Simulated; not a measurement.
# Se6Ga2In2, revPBE +U: a self-consistent calculation at fixed positions

Program: an electronic-structure code (development build), plane waves with its own PAW datasets. The cell is a known structure type with other elements put in, then strained and with its atoms displaced. It was generated, and needn't be a real material.

## Input

Lengths are in Å, energies in eV and positions fractional. Keys for the starting density, mixing and convergence are left out.

```yaml
crystal:
  lattice:
    - [2.002001, 3.473074, 0.004165]
    - [-2.010736, 3.478117, 0.030703]
    - [-0.096522, 0.073219, 14.596507]
  atoms:
    - { symbol: Se, position: [0.340288, 0.361055, 0.074525] }
    - { symbol: Se, position: [0.67306, 0.655778, 0.589945] }
    - { symbol: Se, position: [0.347586, 0.316157, 0.411388] }
    - { symbol: Se, position: [0.694044, 0.66158, 0.903539] }
    - { symbol: Se, position: [0.030981, 0.000795, 0.232988] }
    - { symbol: Se, position: [0.008654, 0.995609, 0.736881] }
    - { symbol: Ga, position: [0.32426, 0.35594, 0.253341] }
    - { symbol: Ga, position: [0.611671, 0.669652, 0.753009] }
    - { symbol: In, position: [0.996715, 0.065549, 0.98521] }
    - { symbol: In, position: [0.993032, 0.985777, 0.500702] }
kpoints:
  mp_grid: { grid: [5, 5, 2], shift: [0.0, 0.0, 0.5] }
magnetization:
  spin_polarized: false
scf:
  occupations: { method: gaussian, width: 0.0135 }
  lower_state_search: "off"
hamiltonian:
  pseudopotentials: { kind: paw }
  xc: revpbe
  hubbard:
    projectors: all-electron-ortho-atomic
    sites: [{ species: Ga, l: d, u_eff: 5.07 }]
basis:
  ecutwfc: 420
```

## Result

- Free energy: -51620.7976 eV per cell, -5162.0798 eV per atom (its zero depends on the PAW datasets)
- Energy extrapolated to zero smearing: -51620.7976 eV per cell
- Valence electrons: 148
- k-points at the start of the run: 25
- Spin: not polarised

Electrons near each atom are the smooth valence density's integral over a sphere (radii in Å: Se 1.40, Ga 1.40, In 1.40). The spheres may overlap, only waves up to 11 Å⁻¹ are summed, and the values aren't ionic charges.

| Atom | Electrons |
|---|---|
| Se 1 | 15.18 |
| Se 2 | 15.24 |
| Se 3 | 15.25 |
| Se 4 | 15.41 |
| Se 5 | 15.33 |
| Se 6 | 15.49 |
| Ga 7 | 12.46 |
| Ga 8 | 12.79 |
| In 9 | 11.65 |
| In 10 | 11.58 |

Eigenvalues of the Hubbard occupation matrices (for one spin):

- Ga 7 3d: 1.00 1.00 1.00 1.00 1.00
- Ga 8 3d: 1.00 1.00 1.00 1.00 1.00

Long-wave Fourier components of the smooth valence density, as the integral over the cell of the density times exp(-iG·r), in electrons:

| h k l | d, Å | Re | Im |
|---|---|---|---|
| 0 0 1 | 14.595 | 0.63 | 3.23 |
| 0 0 2 | 7.298 | -3.21 | -0.80 |
| 0 0 3 | 4.865 | 0.69 | 2.31 |
| 0 0 4 | 3.649 | 31.1 | 6.96 |
| 0 1 0 | 3.479 | 4.02 | -1.49 |
| 1 1 0 | 3.475 | 11.2 | -3.83 |
| 1 0 0 | 3.471 | 5.90 | -2.94 |
| 0 1 1 | 3.397 | -39.5 | -1.79 |
| 1 1 1 | 3.389 | 38.1 | -1.36 |
| 1 0 -1 | 3.382 | 39.4 | 0.24 |
| 1 1 -1 | 3.373 | -37.1 | -3.11 |
| 1 0 1 | 3.372 | -36.2 | -1.22 |
| 0 1 -1 | 3.371 | 34.0 | -3.59 |
| 0 1 2 | 3.160 | -5.84 | -7.39 |

This state isn't known to be the ground state.
